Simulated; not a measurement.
# BeSe, r2SCAN: a self-consistent calculation at fixed positions

Program: an electronic-structure code (development build), plane waves with its own PAW datasets. The cell matches entry 9008837 of the Crystallography Open Database, at 1.004 times its volume per atom.

## Input

Lengths are in Å, energies in eV and positions fractional. Keys for the starting density, mixing and convergence are left out.

```yaml
crystal:
  lattice:
    - [0.0, 2.538614, 2.538614]
    - [2.538614, 0.0, 2.538614]
    - [2.538614, 2.538614, 0.0]
  atoms:
    - { symbol: Be, position: [0.0, 0.0, 0.0] }
    - { symbol: Se, position: [0.25, 0.25, 0.25] }
kpoints:
  mp_grid: { grid: [6, 6, 6], shift: [0.0, 0.0, 0.0] }
magnetization:
  spin_polarized: false
scf:
  occupations: { method: gaussian, width: 0.0854 }
  lower_state_search: "off"
hamiltonian:
  pseudopotentials: { kind: paw }
  xc: r2scan
basis:
  ecutwfc: 500
```

## Result

- Free energy: -5573.3149 eV per cell, -2786.6574 eV per atom (its zero depends on the PAW datasets)
- Energy extrapolated to zero smearing: -5573.3149 eV per cell
- Valence electrons: 18
- k-points at the start of the run: 16
- Spin: not polarised

Electrons near each atom are the smooth valence density's integral over a sphere (radii in Å: Be 1.31, Se 1.40). The spheres may overlap, only waves up to 11 Å⁻¹ are summed, and the values aren't ionic charges.

| Atom | Electrons |
|---|---|
| Be 1 | 2.24 |
| Se 2 | 15.35 |

Long-wave Fourier components of the smooth valence density, as its integral over the cell times exp(-iG·r), in electrons:

| h k l | d, Å | Re | Im |
|---|---|---|---|
| 0 1 0 | 2.931 | 0.52 | -10.8 |
| 1 0 0 | 2.931 | 0.52 | -10.8 |
| 0 0 1 | 2.931 | 0.52 | -10.8 |
| 1 1 1 | 2.931 | 0.52 | 10.8 |
| 0 1 1 | 2.539 | -9.38 | 0.00 |
| 1 0 1 | 2.539 | -9.38 | 0.00 |
| 1 1 0 | 2.539 | -9.38 | 0.00 |
| 1 -1 0 | 1.795 | 6.90 | 0.00 |
| 0 1 -1 | 1.795 | 6.90 | 0.00 |
| 1 0 -1 | 1.795 | 6.90 | 0.00 |
| 1 1 2 | 1.795 | 6.90 | 0.00 |
| 1 2 1 | 1.795 | 6.90 | 0.00 |
| 2 1 1 | 1.795 | 6.90 | 0.00 |
| 0 1 2 | 1.531 | -0.12 | 5.69 |

This state isn't known to be the ground state.
